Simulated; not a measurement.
# Ag2Al2O4, RPBE: a self-consistent calculation at fixed positions

Program: an electronic-structure code (development build), plane waves with its own PAW datasets. The cell is a known structure type with other elements put in, then strained and with its atoms displaced. It was generated, and needn't be a real material.

## Input

Lengths are in Å, energies in eV and positions fractional. Keys for the starting density, mixing and convergence are left out.

```yaml
crystal:
  lattice:
    - [2.833276, 0.013365, -0.111681]
    - [-1.405064, 2.521056, 0.066843]
    - [-0.446595, 0.050803, 11.608195]
  atoms:
    - { symbol: Ag, position: [0.364731, 0.710747, 0.230426] }
    - { symbol: Ag, position: [0.698219, 0.288442, 0.761928] }
    - { symbol: Al, position: [0.979897, 0.971504, 0.004645] }
    - { symbol: Al, position: [0.886399, 0.954085, 0.527249] }
    - { symbol: O, position: [0.33858, 0.699008, 0.080194] }
    - { symbol: O, position: [0.687824, 0.354986, 0.581041] }
    - { symbol: O, position: [0.349397, 0.687577, 0.428462] }
    - { symbol: O, position: [0.697533, 0.306725, 0.938851] }
kpoints:
  mp_grid: { grid: [7, 7, 2], shift: [0.5, 0.0, 0.0] }
magnetization:
  spin_polarized: false
scf:
  occupations: { method: methfessel_paxton, width: 0.2087 }
  lower_state_search: "off"
hamiltonian:
  pseudopotentials: { kind: paw }
  xc: rpbe
basis:
  ecutwfc: 420
```

## Result

- Free energy: -18554.7208 eV per cell, -2319.3401 eV per atom (its zero depends on the PAW datasets)
- Energy extrapolated to zero smearing: -18554.7223 eV per cell
- Valence electrons: 68
- k-points at the start of the run: 50
- Spin: not polarised

Electrons near each atom are the smooth valence density's integral over a sphere (radii in Å: Ag 1.40, Al 1.40, O 0.95). The spheres may overlap, only waves up to 11 Å⁻¹ are summed, and the values aren't ionic charges.

| Atom | Electrons |
|---|---|
| Ag 1 | 18.72 |
| Ag 2 | 18.30 |
| Al 3 | 4.95 |
| Al 4 | 5.08 |
| O 5 | 6.11 |
| O 6 | 6.00 |
| O 7 | 5.78 |
| O 8 | 5.98 |

Long-wave Fourier components of the smooth valence density, as the integral over the cell of the density times exp(-iG·r), in electrons:

| h k l | d, Å | Re | Im |
|---|---|---|---|
| 0 0 1 | 11.581 | 3.79 | 0.06 |
| 0 0 2 | 5.791 | -15.8 | -3.40 |
| 0 0 3 | 3.860 | -7.42 | -0.68 |
| 0 0 4 | 2.895 | 18.8 | 2.80 |
| 0 1 0 | 2.528 | -11.6 | 0.64 |
| 1 0 0 | 2.478 | -17.4 | 3.14 |
| 0 1 1 | 2.474 | 27.5 | -0.63 |
| 0 1 -1 | 2.465 | -26.2 | 0.21 |
| 1 -1 0 | 2.457 | -24.3 | 3.54 |
| 1 0 -1 | 2.455 | 23.4 | -4.49 |
| 1 -1 -1 | 2.439 | -22.5 | 3.83 |
| 1 0 1 | 2.392 | -24.1 | 4.10 |
| 1 -1 1 | 2.369 | 16.3 | -1.97 |
| 1 0 -2 | 2.332 | 8.80 | -2.69 |

This state isn't known to be the ground state.
